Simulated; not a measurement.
# Ge4Rh4Tb4, PBE: a self-consistent calculation at fixed positions

Program: an electronic-structure code (development build), plane waves with its own PAW datasets. The cell matches entry 1539551 of the Crystallography Open Database, at 0.982 times its volume per atom.

## Input

Lengths are in Å, energies in eV and positions fractional. Keys for the starting density, mixing and convergence are left out.

```yaml
crystal:
  lattice:
    - [6.925982, 0.0, 0.0]
    - [0.0, 4.300112, 0.0]
    - [0.0, 0.0, 7.494533]
  atoms:
    - { symbol: Ge, position: [0.8368, 0.25, 0.5688] }
    - { symbol: Ge, position: [0.6632, 0.75, 0.0688] }
    - { symbol: Ge, position: [0.3368, 0.25, 0.9312] }
    - { symbol: Ge, position: [0.1632, 0.75, 0.4312] }
    - { symbol: Rh, position: [0.219, 0.25, 0.6166] }
    - { symbol: Rh, position: [0.281, 0.75, 0.1166] }
    - { symbol: Rh, position: [0.719, 0.25, 0.8834] }
    - { symbol: Rh, position: [0.781, 0.75, 0.3834] }
    - { symbol: Tb, position: [0.0, 0.25, 0.1913] }
    - { symbol: Tb, position: [0.5, 0.75, 0.6913] }
    - { symbol: Tb, position: [0.5, 0.25, 0.3087] }
    - { symbol: Tb, position: [0.0, 0.75, 0.8087] }
kpoints:
  mp_grid: { grid: [3, 4, 3], shift: [0.0, 0.0, 0.5] }
magnetization:
  spin_polarized: false
scf:
  occupations: { method: fermi_dirac }
  lower_state_search: "off"
hamiltonian:
  pseudopotentials: { kind: paw }
  xc: pbe
basis:
  ecutwfc: 420
```

## Result

- Free energy: -82556.5825 eV per cell, -6879.7152 eV per atom (its zero depends on the PAW datasets)
- Energy extrapolated to zero smearing: -82554.9954 eV per cell
- Valence electrons: 200
- k-points at the start of the run: 12
- Spin: not polarised

Electrons near each atom are the smooth valence density's integral over a sphere (radii in Å: Ge 1.40, Rh 1.40, Tb 1.40). The spheres may overlap, only waves up to 11 Å⁻¹ are summed, and the values aren't ionic charges.

| Atom | Electrons |
|---|---|
| Ge 1 | 13.15 |
| Ge 2 | 13.15 |
| Ge 3 | 13.15 |
| Ge 4 | 13.15 |
| Rh 5 | 16.45 |
| Rh 6 | 16.45 |
| Rh 7 | 16.45 |
| Rh 8 | 16.45 |
| Tb 9 | 16.98 |
| Tb 10 | 16.98 |
| Tb 11 | 16.98 |
| Tb 12 | 16.98 |

Long-wave Fourier components of the smooth valence density, as its integral over the cell times exp(-iG·r), in electrons:

| h k l | d, Å | Re | Im |
|---|---|---|---|
| 1 0 1 | 5.087 | -8.55 | 0.00 |
| 1 0 -1 | 5.087 | -8.55 | 0.00 |
| 0 0 2 | 3.747 | -6.79 | 0.00 |
| 0 1 1 | 3.730 | 1.35 | 0.00 |
| 0 1 -1 | 3.730 | -1.35 | 0.00 |
| 2 0 0 | 3.463 | -12.2 | 0.00 |
| 1 0 2 | 3.296 | -18.7 | 0.00 |
| 1 0 -2 | 3.296 | 18.7 | 0.00 |
| 1 1 1 | 3.284 | 2.06 | 0.00 |
| 1 1 -1 | 3.284 | 2.06 | 0.00 |
| 1 -1 1 | 3.284 | -2.06 | 0.00 |
| 1 -1 -1 | 3.284 | -2.06 | 0.00 |
| 2 0 1 | 3.144 | -3.47 | 0.00 |
| 2 0 -1 | 3.144 | 3.47 | 0.00 |

This state isn't known to be the ground state.
